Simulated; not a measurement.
# Gd2Ru4Si2C2, PBE +U: a self-consistent calculation at fixed positions

Program: an electronic-structure code (development build), plane waves with its own PAW datasets. The cell is a slab in vacuum. It was generated, and needn't be a real material.

## Input

Lengths are in Å, energies in eV and positions fractional. Keys for the starting density, mixing and convergence are left out.

```yaml
crystal:
  lattice:
    - [7.129844, 0.0, 0.0]
    - [0.067553, -6.12029, 0.0]
    - [0.0, 0.0, 20.07179901]
  atoms:
    - { symbol: Gd, position: [0.74836, 0.924095, 0.43979851], spin: 7.0 }
    - { symbol: Gd, position: [0.238696, 0.128874, 0.42347973], spin: 7.0 }
    - { symbol: Ru, position: [0.403692, 0.833198, 0.55115403], spin: 2.0 }
    - { symbol: Ru, position: [0.917739, 0.422512, 0.49779078], spin: 2.0 }
    - { symbol: Ru, position: [0.534597, 0.427331, 0.49353528], spin: 2.0 }
    - { symbol: Ru, position: [0.026164, 0.826999, 0.55375099], spin: 2.0 }
    - { symbol: Si, position: [0.703447, 0.642166, 0.57652027] }
    - { symbol: Si, position: [0.223003, 0.609689, 0.47884277] }
    - { symbol: C, position: [0.964532, 0.142867, 0.52370577] }
    - { symbol: C, position: [0.461952, 0.13387, 0.52900805] }
kpoints:
  mp_grid: { grid: [3, 3, 1], shift: [0.5, 0.0, 0.0] }
magnetization:
  spin_polarized: true
scf:
  occupations: { method: fermi_dirac }
hamiltonian:
  pseudopotentials: { kind: paw }
  xc: pbe
  hubbard:
    sites: [{ species: Gd, l: f, u_eff: 5.99 }]
    projectors: all-electron-ortho-atomic
efield:
  axis: 3
  dipole_correction: true
basis:
  ecutwfc: 420
```

## Result

- Free energy: -43945.6672 eV per cell, -4394.5667 eV per atom (its zero depends on the PAW datasets)
- Energy extrapolated to zero smearing: -43945.5087 eV per cell
- Valence electrons: 116
- k-points at the start of the run: 5
- Spin: collinear
- Total spin moment of the cell: about 15.2 μB

Electrons near each atom are the smooth valence density's integral over a sphere (radii in Å: Gd 1.40, Ru 1.40, Si 1.40, C 1.06). The spheres may overlap, only waves up to 11 Å⁻¹ are summed, and the values aren't ionic charges. The spin moments are the program's own, from other spheres that don't overlap.

| Atom | Electrons | Spin moment, μB |
|---|---|---|
| Gd 1 | 15.53 | 7.09 |
| Gd 2 | 15.58 | 7.11 |
| Ru 3 | 15.27 | 0.00 |
| Ru 4 | 15.36 | -0.01 |
| Ru 5 | 15.16 | -0.04 |
| Ru 6 | 15.10 | -0.05 |
| Si 7 | 3.27 | 0.01 |
| Si 8 | 3.51 | 0.01 |
| C 9 | 3.77 | -0.01 |
| C 10 | 3.62 | -0.01 |

Long-wave Fourier components of the smooth valence density, as the integral over the cell of the density times exp(-iG·r), in electrons:

| h k l | d, Å | Re | Im |
|---|---|---|---|
| 0 0 1 | 20.072 | -109 | -2.65 |
| 0 0 2 | 10.036 | 89.2 | 3.84 |
| 1 0 0 | 7.129 | 1.41 | -0.41 |
| 1 0 1 | 6.718 | -0.79 | -0.17 |
| 1 0 -1 | 6.718 | -1.65 | -0.78 |
| 0 0 3 | 6.691 | -62.7 | -2.87 |
| 0 1 0 | 6.120 | 12.7 | 6.37 |
| 0 1 1 | 5.854 | -20.5 | -9.80 |
| 0 1 -1 | 5.854 | 0.44 | -1.20 |
| 1 0 2 | 5.812 | -1.01 | 2.15 |
| 1 0 -2 | 5.812 | 2.37 | 3.53 |
| 0 1 2 | 5.225 | 21.1 | 9.97 |
| 0 1 -2 | 5.225 | -15.8 | -3.80 |
| 0 0 4 | 5.018 | 35.5 | -0.03 |

This state isn't known to be the ground state.
